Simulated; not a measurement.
# Re2InNaF6, r2SCAN: a self-consistent calculation at fixed positions

Program: an electronic-structure code (development build), plane waves with its own PAW datasets. The cell is a known structure type with other elements put in, at an estimated volume. It was generated, and needn't be a real material.

## Input

Lengths are in Å, energies in eV and positions fractional. Keys for the starting density, mixing and convergence are left out.

```yaml
crystal:
  lattice:
    - [0.0, 3.88788177, 3.88788177]
    - [3.88788177, 0.0, 3.88788177]
    - [3.88788177, 3.88788177, 0.0]
  atoms:
    - { symbol: Re, position: [0.25, 0.25, 0.25] }
    - { symbol: Re, position: [0.75, 0.75, 0.75] }
    - { symbol: In, position: [0.0, 0.0, 0.0] }
    - { symbol: Na, position: [0.5, 0.5, 0.5] }
    - { symbol: F, position: [0.771, 0.229, 0.229] }
    - { symbol: F, position: [0.229, 0.771, 0.229] }
    - { symbol: F, position: [0.229, 0.771, 0.771] }
    - { symbol: F, position: [0.771, 0.229, 0.771] }
    - { symbol: F, position: [0.229, 0.229, 0.771] }
    - { symbol: F, position: [0.771, 0.771, 0.229] }
kpoints:
  mp_grid: { grid: [4, 4, 4], shift: [0.0, 0.0, 0.0] }
magnetization:
  spin_polarized: false
scf:
  occupations: { method: cold, width: 0.0345 }
  lower_state_search: "off"
hamiltonian:
  pseudopotentials: { kind: paw }
  xc: r2scan
basis:
  ecutwfc: 500
```

## Result

- Free energy: -33699.5873 eV per cell, -3369.9587 eV per atom (its zero depends on the PAW datasets)
- Energy extrapolated to zero smearing: -33699.5871 eV per cell
- Valence electrons: 94
- k-points at the start of the run: 8
- Spin: not polarised

Electrons near each atom are the smooth valence density's integral over a sphere (radii in Å: Re 1.40, In 1.40, Na 1.40, F 0.96). The spheres may overlap, only waves up to 11 Å⁻¹ are summed, and the values aren't ionic charges.

| Atom | Electrons |
|---|---|
| Re 1 | 13.04 |
| Re 2 | 13.04 |
| In 3 | 14.80 |
| Na 4 | 8.96 |
| F 5 | 6.87 |
| F 6 | 6.87 |
| F 7 | 6.87 |
| F 8 | 6.87 |
| F 9 | 6.87 |
| F 10 | 6.87 |

Long-wave Fourier components of the smooth valence density, as its integral over the cell times exp(-iG·r), in electrons:

| h k l | d, Å | Re | Im |
|---|---|---|---|
| 0 1 0 | 4.489 | 7.08 | 0.00 |
| 1 0 0 | 4.489 | 7.08 | 0.00 |
| 0 0 1 | 4.489 | 7.08 | 0.00 |
| 1 1 1 | 4.489 | 7.08 | 0.00 |
| 1 1 0 | 3.888 | 8.48 | 0.00 |
| 0 1 1 | 3.888 | 8.48 | 0.00 |
| 1 0 1 | 3.888 | 8.48 | 0.00 |
| 0 1 -1 | 2.749 | 18.7 | 0.00 |
| 1 0 -1 | 2.749 | 18.7 | 0.00 |
| 1 2 1 | 2.749 | 18.7 | 0.00 |
| 1 -1 0 | 2.749 | 18.7 | 0.00 |
| 2 1 1 | 2.749 | 18.7 | 0.00 |
| 1 1 2 | 2.749 | 18.7 | 0.00 |
| 0 2 1 | 2.345 | -1.05 | 0.00 |

This state isn't known to be the ground state.
